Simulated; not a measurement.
# Cu4Sc4O8, PBE: a self-consistent calculation at fixed positions

Program: an electronic-structure code (development build), plane waves with its own PAW datasets. The cell matches entry 4000164 of the Crystallography Open Database, at 1.008 times its volume per atom.

## Input

Lengths are in Å, energies in eV and positions fractional. Keys for the starting density, mixing and convergence are left out.

```yaml
crystal:
  lattice:
    - [1.61775992, 2.8020454, 0.0]
    - [-1.61775992, 2.8020454, 11.44135957]
    - [3.23551985, 0.0, 11.44135957]
  atoms:
    - { symbol: Cu, position: [0.375, 0.2917, 0.9583] }
    - { symbol: Cu, position: [0.875, 0.7917, 0.4583] }
    - { symbol: Cu, position: [0.12495, 0.20835, 0.54165] }
    - { symbol: Cu, position: [0.62495, 0.70835, 0.04165] }
    - { symbol: Sc, position: [0.0, 0.0, 0.0] }
    - { symbol: Sc, position: [0.5, 0.5, 0.5] }
    - { symbol: Sc, position: [0.25, 0.75, 0.75] }
    - { symbol: Sc, position: [0.75, 0.25, 0.25] }
    - { symbol: O, position: [0.455155, 0.211545, 0.878145] }
    - { symbol: O, position: [0.955155, 0.711545, 0.378145] }
    - { symbol: O, position: [0.205105, 0.128195, 0.461495] }
    - { symbol: O, position: [0.705105, 0.628195, 0.961495] }
    - { symbol: O, position: [0.294845, 0.371855, 0.038455] }
    - { symbol: O, position: [0.794845, 0.871855, 0.538455] }
    - { symbol: O, position: [0.044895, 0.288505, 0.621805] }
    - { symbol: O, position: [0.544895, 0.788505, 0.121805] }
kpoints:
  mp_grid: { grid: [6, 4, 4], shift: [0.0, 0.5, 0.5] }
magnetization:
  spin_polarized: false
scf:
  occupations: { method: gaussian, width: 0.01 }
hamiltonian:
  pseudopotentials: { kind: paw }
  xc: pbe
basis:
  ecutwfc: 420
```

## Result

- Free energy: -39601.5415 eV per cell, -2475.0963 eV per atom (its zero depends on the PAW datasets)
- Energy extrapolated to zero smearing: -39601.5415 eV per cell
- Valence electrons: 168
- k-points at the start of the run: 48
- Spin: not polarised

Electrons near each atom are the smooth valence density's integral over a sphere (radii in Å: Cu 1.40, Sc 1.40, O 0.95). The spheres may overlap, only waves up to 11 Å⁻¹ are summed, and the values aren't ionic charges.

| Atom | Electrons |
|---|---|
| Cu 1 | 18.99 |
| Cu 2 | 18.99 |
| Cu 3 | 18.99 |
| Cu 4 | 18.99 |
| Sc 5 | 9.92 |
| Sc 6 | 9.92 |
| Sc 7 | 9.91 |
| Sc 8 | 9.91 |
| O 9 | 5.77 |
| O 10 | 5.77 |
| O 11 | 5.77 |
| O 12 | 5.77 |
| O 13 | 5.77 |
| O 14 | 5.77 |
| O 15 | 5.77 |
| O 16 | 5.77 |

Long-wave Fourier components of the smooth valence density, as its integral over the cell times exp(-iG·r), in electrons:

| h k l | d, Å | Re | Im |
|---|---|---|---|
| 0 2 2 | 5.721 | -14.3 | 0.00 |
| 0 4 4 | 2.860 | 59.4 | 0.00 |
| 1 1 0 | 2.802 | -21.7 | 0.00 |
| 0 1 -1 | 2.802 | -21.7 | 0.01 |
| 1 0 1 | 2.802 | -21.7 | -0.01 |
| 1 0 -1 | 2.722 | -63.5 | 0.00 |
| 1 2 1 | 2.722 | 63.5 | 0.00 |
| 0 0 2 | 2.722 | 63.5 | 0.02 |
| 0 2 0 | 2.722 | -63.5 | 0.02 |
| 1 1 2 | 2.722 | -63.5 | -0.02 |
| 1 -1 0 | 2.722 | 63.5 | 0.02 |
| 1 -1 -2 | 2.516 | 41.2 | 0.00 |
| 1 3 2 | 2.516 | 41.2 | 0.00 |
| 0 1 3 | 2.516 | 41.2 | 0.01 |

This state isn't known to be the ground state.
